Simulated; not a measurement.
# Se2CrKB, PBE: a self-consistent calculation at fixed positions

Program: an electronic-structure code (development build), plane waves with its own PAW datasets. The cell is a crystal's, with a point defect. It was generated, and needn't be a real material.

## Input

Lengths are in Å, energies in eV and positions fractional. Keys for the starting density, mixing and convergence are left out.

```yaml
crystal:
  lattice:
    - [0.000261, 3.941034, 0.051527]
    - [3.323491, -1.970291, -0.047256]
    - [-1.057895, 1.870236, -7.526844]
  atoms:
    - { symbol: Se, position: [0.808138, 0.744165, 0.185276] }
    - { symbol: Se, position: [0.202205, 0.252211, 0.833036] }
    - { symbol: Cr, position: [0.495526, 0.961276, 0.999323], spin: 0.39 }
    - { symbol: K, position: [0.963674, 0.490897, 0.509167] }
    - { symbol: B, position: [0.916411, 0.586965, 0.928532] }
kpoints:
  mp_grid: { grid: [5, 6, 3], shift: [0.5, 0.5, 0.5] }
magnetization:
  spin_polarized: true
scf:
  occupations: { method: methfessel_paxton, width: 0.0172 }
hamiltonian:
  pseudopotentials: { kind: paw }
  xc: pbe
basis:
  ecutwfc: 420
```

## Result

- Free energy: -16009.2945 eV per cell, -3201.8589 eV per atom (its zero depends on the PAW datasets)
- Valence electrons: 58
- Spin: collinear
- Total spin moment of the cell: about 0.5 μB

Electrons near each atom are the smooth valence density's integral over a sphere (radii in Å: Se 1.40, Cr 1.40, K 1.40, B 1.15). The spheres may overlap, only waves up to 11 Å⁻¹ are summed, and the values aren't ionic charges. The spin moments are the program's own, from other spheres that don't overlap.

| Atom | Electrons | Spin moment, μB |
|---|---|---|
| Se 1 | 15.26 | 0.00 |
| Se 2 | 15.27 | -0.01 |
| Cr 3 | 13.63 | 0.46 |
| K 4 | 7.86 | 0.00 |
| B 5 | 3.03 | -0.04 |

Long-wave Fourier components of the smooth valence density, as its integral over the cell times exp(-iG·r), in electrons:

| h k l | d, Å | Re | Im |
|---|---|---|---|
| 0 0 1 | 7.557 | 20.9 | 0.88 |
| 0 0 2 | 3.779 | 2.87 | 2.54 |
| 1 0 0 | 3.361 | 4.28 | 1.52 |
| 1 -1 1 | 3.337 | -2.05 | 0.88 |
| 0 1 0 | 3.294 | 2.33 | 2.90 |
| 1 -1 0 | 3.273 | 5.69 | -1.14 |
| 1 0 1 | 3.234 | 8.17 | -2.04 |
| 0 1 -1 | 3.178 | -6.40 | 2.77 |
| 1 0 -1 | 2.930 | -27.7 | -1.85 |
| 0 1 1 | 2.883 | 31.2 | 1.58 |
| 1 -1 2 | 2.872 | -30.9 | 3.16 |
| 1 -1 -1 | 2.753 | 9.90 | 2.54 |
| 1 0 2 | 2.695 | 7.12 | -0.43 |
| 0 1 -2 | 2.664 | -11.7 | 0.37 |

This state isn't known to be the ground state.
